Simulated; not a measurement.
# C2IDyN4, a composed functional: a self-consistent calculation at fixed positions

Program: an electronic-structure code (development build), plane waves with its own PAW datasets. The cell is a known structure type with other elements put in, then strained and with its atoms displaced. It was generated, and needn't be a real material.

## Input

Lengths are in Å, energies in eV and positions fractional. Keys for the starting density, mixing and convergence are left out.

```yaml
crystal:
  lattice:
    - [3.523581, -0.00341, 0.002616]
    - [-0.00341, 3.530742, -0.006036]
    - [0.006404, -0.014778, 8.567833]
  atoms:
    - { symbol: C, position: [0.487376, 0.483965, 0.734974] }
    - { symbol: C, position: [0.495649, 0.49042, 0.260274] }
    - { symbol: I, position: [0.978544, 0.034949, 0.503467] }
    - { symbol: Dy, position: [0.000902, 0.992601, 0.999638] }
    - { symbol: "N", position: [0.503291, 0.00435, 0.853396] }
    - { symbol: "N", position: [0.003218, 0.520742, 0.855109] }
    - { symbol: "N", position: [0.507971, 0.007315, 0.14142] }
    - { symbol: "N", position: [0.005676, 0.515276, 0.14698] }
kpoints:
  mp_grid: { grid: [5, 5, 2], shift: [0.5, 0.0, 0.5] }
magnetization:
  spin_polarized: false
scf:
  occupations: { method: gaussian, width: 0.1844 }
  lower_state_search: "off"
hamiltonian:
  pseudopotentials: { kind: paw }
  xc: { exchange: rpbe, correlation: lda }
basis:
  ecutwfc: 420
```

## Result

- Free energy: -20336.8408 eV per cell, -2542.1051 eV per atom (its zero depends on the PAW datasets)
- Energy extrapolated to zero smearing: -20336.7072 eV per cell
- Valence electrons: 65
- k-points at the start of the run: 25
- Spin: not polarised

Electrons near each atom are the smooth valence density's integral over a sphere (radii in Å: C 1.06, I 1.40, Dy 1.40, N 1.02). The spheres may overlap, only waves up to 11 Å⁻¹ are summed, and the values aren't ionic charges.

| Atom | Electrons |
|---|---|
| C 1 | 3.09 |
| C 2 | 3.10 |
| I 3 | 14.95 |
| Dy 4 | 18.91 |
| N 5 | 4.64 |
| N 6 | 4.65 |
| N 7 | 4.66 |
| N 8 | 4.64 |

Long-wave Fourier components of the smooth valence density, as its integral over the cell times exp(-iG·r), in electrons:

| h k l | d, Å | Re | Im |
|---|---|---|---|
| 0 0 1 | 8.568 | 13.9 | 0.43 |
| 0 0 2 | 4.284 | 18.5 | -0.69 |
| 0 1 0 | 3.531 | 20.4 | -1.65 |
| 1 0 0 | 3.524 | 20.5 | 1.26 |
| 0 1 -1 | 3.268 | 3.49 | 2.97 |
| 0 1 1 | 3.260 | 3.48 | 3.72 |
| 1 0 1 | 3.260 | 3.29 | -1.29 |
| 1 0 -1 | 3.257 | 3.05 | -1.64 |
| 0 0 3 | 2.856 | -7.92 | 0.59 |
| 0 1 -2 | 2.729 | 24.9 | -1.02 |
| 1 0 2 | 2.723 | 24.6 | 1.18 |
| 0 1 2 | 2.720 | 24.3 | -1.61 |
| 1 0 -2 | 2.719 | 24.4 | 1.52 |
| 1 -1 0 | 2.497 | 10.9 | 1.80 |

This state isn't known to be the ground state.
